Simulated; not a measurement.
# La2Se2Ge2, revPBE: a self-consistent calculation at fixed positions

Program: an electronic-structure code (development build), plane waves with its own PAW datasets. The cell is a known structure type with other elements put in, at an estimated volume. It was generated, and needn't be a real material.

## Input

Lengths are in Å, energies in eV and positions fractional. Keys for the starting density, mixing and convergence are left out.

```yaml
crystal:
  lattice:
    - [0.0, 4.059369, 0.0]
    - [4.059369, 0.0, 0.0]
    - [2.029685, 2.029685, -8.75867]
  atoms:
    - { symbol: La, position: [0.1344, 0.1344, 0.7312] }
    - { symbol: La, position: [0.8656, 0.8656, 0.2688] }
    - { symbol: Se, position: [0.3135, 0.3135, 0.373] }
    - { symbol: Se, position: [0.6865, 0.6865, 0.627] }
    - { symbol: Ge, position: [0.5, 0.0, 0.0] }
    - { symbol: Ge, position: [0.0, 0.5, 0.0] }
kpoints:
  mp_grid: { grid: [5, 5, 2], shift: [0.0, 0.0, 0.0] }
magnetization:
  spin_polarized: false
scf:
  occupations: { method: fermi_dirac }
  lower_state_search: "off"
hamiltonian:
  pseudopotentials: { kind: paw }
  xc: revpbe
basis:
  ecutwfc: 420
```

## Result

- Free energy: -32065.7468 eV per cell, -5344.2911 eV per atom (its zero depends on the PAW datasets)
- Energy extrapolated to zero smearing: -32065.6695 eV per cell
- Valence electrons: 82
- k-points at the start of the run: 18
- Spin: not polarised

Electrons near each atom are the smooth valence density's integral over a sphere (radii in Å: La 1.40, Se 1.40, Ge 1.40). The spheres may overlap, only waves up to 11 Å⁻¹ are summed, and the values aren't ionic charges.

| Atom | Electrons |
|---|---|
| La 1 | 8.26 |
| La 2 | 8.26 |
| Se 3 | 15.13 |
| Se 4 | 15.13 |
| Ge 5 | 12.79 |
| Ge 6 | 12.79 |

Long-wave Fourier components of the smooth valence density, as its integral over the cell times exp(-iG·r), in electrons:

| h k l | d, Å | Re | Im |
|---|---|---|---|
| 0 0 1 | 8.759 | 3.03 | 0.00 |
| 0 0 2 | 4.379 | 9.54 | 0.00 |
| 0 1 0 | 3.955 | -2.06 | 0.00 |
| 0 1 1 | 3.955 | -2.06 | 0.00 |
| 1 0 0 | 3.955 | -2.06 | 0.00 |
| 1 0 1 | 3.955 | -2.06 | 0.00 |
| 0 1 2 | 3.333 | 14.0 | 0.00 |
| 0 1 -1 | 3.333 | 14.0 | 0.00 |
| 1 0 2 | 3.333 | 14.0 | 0.00 |
| 1 0 -1 | 3.333 | 14.0 | 0.00 |
| 0 0 3 | 2.920 | 37.2 | 0.00 |
| 1 1 1 | 2.870 | 9.77 | 0.00 |
| 1 -1 0 | 2.870 | 9.77 | 0.00 |
| 1 1 0 | 2.728 | -33.3 | 0.00 |

This state isn't known to be the ground state.
